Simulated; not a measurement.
# B6Lu, PBE: a self-consistent calculation at fixed positions

Program: an electronic-structure code (development build), plane waves with its own PAW datasets. The cell is a known structure type with other elements put in, at an estimated volume. It was generated, and needn't be a real material.

## Input

Lengths are in Å, energies in eV and positions fractional. Keys for the starting density, mixing and convergence are left out.

```yaml
crystal:
  lattice:
    - [3.920904, 0.0, 0.0]
    - [0.0, 3.920904, 0.0]
    - [0.0, 0.0, 3.920904]
  atoms:
    - { symbol: B, position: [0.197, 0.5, 0.5] }
    - { symbol: B, position: [0.5, 0.197, 0.5] }
    - { symbol: B, position: [0.803, 0.5, 0.5] }
    - { symbol: B, position: [0.5, 0.803, 0.5] }
    - { symbol: B, position: [0.5, 0.5, 0.197] }
    - { symbol: B, position: [0.5, 0.5, 0.803] }
    - { symbol: Lu, position: [0.0, 0.0, 0.0] }
kpoints:
  mp_grid: { grid: [5, 5, 5], shift: [0.0, 0.0, 0.0] }
magnetization:
  spin_polarized: false
scf:
  occupations: { method: fermi_dirac, width: 0.0512 }
  lower_state_search: "off"
hamiltonian:
  pseudopotentials: { kind: paw }
  xc: pbe
basis:
  ecutwfc: 420
```

## Result

- Free energy: -15669.3166 eV per cell, -2238.4738 eV per atom (its zero depends on the PAW datasets)
- Energy extrapolated to zero smearing: -15669.3068 eV per cell
- Valence electrons: 43
- k-points at the start of the run: 10
- Spin: not polarised

Electrons near each atom are the smooth valence density's integral over a sphere (radii in Å: B 1.15, Lu 1.40). The spheres may overlap, only waves up to 11 Å⁻¹ are summed, and the values aren't ionic charges.

| Atom | Electrons |
|---|---|
| B 1 | 4.02 |
| B 2 | 4.02 |
| B 3 | 4.02 |
| B 4 | 4.02 |
| B 5 | 4.02 |
| B 6 | 4.02 |
| Lu 7 | 22.80 |

Long-wave Fourier components of the smooth valence density, as its integral over the cell times exp(-iG·r), in electrons:

| h k l | d, Å | Re | Im |
|---|---|---|---|
| 0 0 1 | 3.921 | 12.9 | 0.00 |
| 0 1 0 | 3.921 | 12.9 | 0.00 |
| 1 0 0 | 3.921 | 12.9 | 0.00 |
| 0 1 1 | 2.772 | 17.2 | 0.00 |
| 0 1 -1 | 2.772 | 17.2 | 0.00 |
| 1 0 1 | 2.772 | 17.2 | 0.00 |
| 1 0 -1 | 2.772 | 17.2 | 0.00 |
| 1 1 0 | 2.772 | 17.2 | 0.00 |
| 1 -1 0 | 2.772 | 17.2 | 0.00 |
| 1 1 1 | 2.264 | 15.8 | 0.00 |
| 1 1 -1 | 2.264 | 15.8 | 0.00 |
| 1 -1 1 | 2.264 | 15.8 | 0.00 |
| 1 -1 -1 | 2.264 | 15.8 | 0.00 |
| 0 0 2 | 1.960 | 13.7 | 0.00 |

This state isn't known to be the ground state.
